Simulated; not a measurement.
# Pt12Pb4, a composed functional: a self-consistent calculation at fixed positions

Program: an electronic-structure code (development build), plane waves with its own PAW datasets. The cell is a slab in vacuum. It was generated, and needn't be a real material.

## Input

Lengths are in Å, energies in eV and positions fractional. Keys for the starting density, mixing and convergence are left out.

```yaml
crystal:
  lattice:
    - [3.914576, 0.0, 0.0]
    - [0.078191, -3.952844, 0.0]
    - [0.0, 0.0, 30.77408863]
  atoms:
    - { symbol: Pt, position: [0.493422, 0.516919, 0.34008219] }
    - { symbol: Pt, position: [0.486168, 0.503409, 0.4631597] }
    - { symbol: Pt, position: [0.469577, 0.470983, 0.59685853] }
    - { symbol: Pt, position: [0.489837, 0.518426, 0.7141404] }
    - { symbol: Pt, position: [0.518804, 0.966142, 0.27620639] }
    - { symbol: Pt, position: [0.506729, 0.999026, 0.39964288] }
    - { symbol: Pt, position: [0.476174, 0.997406, 0.53162961] }
    - { symbol: Pt, position: [0.485553, 0.022502, 0.65380504] }
    - { symbol: Pt, position: [0.006427, 0.490139, 0.27714939] }
    - { symbol: Pt, position: [0.968913, 0.527527, 0.39755321] }
    - { symbol: Pt, position: [0.970268, 0.532601, 0.53357699] }
    - { symbol: Pt, position: [0.958986, 0.491884, 0.65516746] }
    - { symbol: Pb, position: [0.9819, 0.94943, 0.33562107] }
    - { symbol: Pb, position: [0.949792, 0.033149, 0.46884189] }
    - { symbol: Pb, position: [0.969763, 0.007246, 0.58898531] }
    - { symbol: Pb, position: [0.974947, 0.978431, 0.72379361] }
kpoints:
  mp_grid: { grid: [5, 5, 1], shift: [0.5, 0.5, 0.0] }
magnetization:
  spin_polarized: false
scf:
  occupations: { method: gaussian, width: 0.1025 }
  lower_state_search: "off"
hamiltonian:
  pseudopotentials: { kind: paw }
  xc: { exchange: rpbe, correlation: pbe }
efield:
  axis: 3
  dipole_correction: true
basis:
  ecutwfc: 420
```

## Result

- Free energy: -198120.0958 eV per cell, -12382.5060 eV per atom (its zero depends on the PAW datasets)
- Energy extrapolated to zero smearing: -198120.0633 eV per cell
- Valence electrons: 272
- k-points at the start of the run: 13
- Spin: not polarised

Electrons near each atom are the smooth valence density's integral over a sphere (radii in Å: Pt 1.40, Pb 1.40). The spheres may overlap, only waves up to 11 Å⁻¹ are summed, and the values aren't ionic charges.

| Atom | Electrons |
|---|---|
| Pt 1 | 17.42 |
| Pt 2 | 17.19 |
| Pt 3 | 17.43 |
| Pt 4 | 17.17 |
| Pt 5 | 17.06 |
| Pt 6 | 17.29 |
| Pt 7 | 17.35 |
| Pt 8 | 17.34 |
| Pt 9 | 17.06 |
| Pt 10 | 17.34 |
| Pt 11 | 17.35 |
| Pt 12 | 17.33 |
| Pb 13 | 12.64 |
| Pb 14 | 12.37 |
| Pb 15 | 12.58 |
| Pb 16 | 12.16 |

Long-wave Fourier components of the smooth valence density, as its integral over the cell times exp(-iG·r), in electrons:

| h k l | d, Å | Re | Im |
|---|---|---|---|
| 0 0 1 | 30.774 | -171 | -4.86 |
| 0 0 2 | 15.387 | -5.73 | -1.47 |
| 0 0 3 | 10.258 | 62.1 | 9.05 |
| 0 0 4 | 7.694 | -2.10 | -4.96 |
| 0 0 5 | 6.155 | -31.8 | -2.33 |
| 0 0 6 | 5.129 | -3.12 | -2.54 |
| 0 0 7 | 4.396 | 23.8 | 14.2 |
| 0 1 0 | 3.953 | -15.9 | 7.45 |
| 0 1 1 | 3.921 | 17.2 | -3.94 |
| 0 1 -1 | 3.921 | 2.95 | -1.01 |
| 1 0 0 | 3.914 | -16.6 | 8.99 |
| 1 0 1 | 3.882 | 12.9 | -7.88 |
| 1 0 -1 | 3.882 | 9.74 | -3.75 |
| 0 0 8 | 3.847 | 5.72 | -15.1 |

This state isn't known to be the ground state.
